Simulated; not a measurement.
# Cs2PAgCl6, a composed functional: a self-consistent calculation at fixed positions

Program: an electronic-structure code (development build), plane waves with its own PAW datasets. The cell is a known structure type with other elements put in, at an estimated volume, with no exact symmetry. It was generated, and needn't be a real material.

## Input

Lengths are in Å, energies in eV and positions fractional. Keys for the starting density, mixing and convergence are left out.

```yaml
crystal:
  lattice:
    - [-0.05420232, 5.33627575, 5.45863957]
    - [5.19177679, -0.0186159, 5.42305414]
    - [5.20942383, 5.31833735, -0.03626393]
  atoms:
    - { symbol: Cs, position: [0.246026, 0.26327, 0.243764] }
    - { symbol: Cs, position: [0.753731, 0.742603, 0.754562] }
    - { symbol: P, position: [0.993925, 0.001062, 0.006836] }
    - { symbol: Ag, position: [0.501626, 0.487425, 0.504118] }
    - { symbol: Cl, position: [0.762247, 0.244713, 0.243841] }
    - { symbol: Cl, position: [0.25612, 0.745857, 0.251857] }
    - { symbol: Cl, position: [0.242574, 0.753942, 0.755572] }
    - { symbol: Cl, position: [0.753555, 0.234294, 0.759698] }
    - { symbol: Cl, position: [0.234607, 0.2534, 0.75322] }
    - { symbol: Cl, position: [0.749983, 0.759805, 0.246404] }
kpoints:
  mp_grid: { grid: [3, 3, 3], shift: [0.0, 0.0, 0.5] }
magnetization:
  spin_polarized: false
scf:
  occupations: { method: gaussian, width: 0.0832 }
  lower_state_search: "off"
hamiltonian:
  pseudopotentials: { kind: paw }
  xc:
    exchange: { pbe: { weight: 1.0, kappa: 1.0, mu: 0.2718 } }
    correlation: pbe
basis:
  ecutwfc: 420
```

## Result

- Free energy: -26417.2539 eV per cell, -2641.7254 eV per atom (its zero depends on the PAW datasets)
- Energy extrapolated to zero smearing: -26417.2539 eV per cell
- Valence electrons: 84
- k-points at the start of the run: 14
- Spin: not polarised

Electrons near each atom are the smooth valence density's integral over a sphere (radii in Å: Cs 1.40, P 1.39, Ag 1.40, Cl 1.28). The spheres may overlap, only waves up to 11 Å⁻¹ are summed, and the values aren't ionic charges.

| Atom | Electrons |
|---|---|
| Cs 1 | 6.68 |
| Cs 2 | 6.68 |
| P 3 | 3.73 |
| Ag 4 | 17.84 |
| Cl 5 | 6.18 |
| Cl 6 | 6.17 |
| Cl 7 | 6.17 |
| Cl 8 | 6.16 |
| Cl 9 | 6.16 |
| Cl 10 | 6.15 |

Long-wave Fourier components of the smooth valence density, as its integral over the cell times exp(-iG·r), in electrons:

| h k l | d, Å | Re | Im |
|---|---|---|---|
| 1 0 0 | 6.206 | -11.7 | 0.27 |
| 0 0 1 | 6.178 | -11.8 | 0.29 |
| 0 1 0 | 6.152 | -13.1 | -1.28 |
| 1 1 1 | 6.122 | -12.8 | -0.76 |
| 1 1 0 | 5.459 | 19.0 | 1.62 |
| 1 0 1 | 5.337 | 18.9 | 0.50 |
| 0 1 1 | 5.227 | 18.9 | 0.63 |
| 0 1 -1 | 3.816 | 16.3 | 0.91 |
| 2 1 1 | 3.816 | 16.3 | 0.01 |
| 1 0 -1 | 3.801 | 16.3 | 0.15 |
| 1 2 1 | 3.750 | 16.0 | 2.33 |
| 1 -1 0 | 3.747 | 16.1 | 0.81 |
| 1 1 2 | 3.721 | 16.0 | 0.58 |
| 2 1 0 | 3.286 | -12.0 | -0.75 |

This state isn't known to be the ground state.
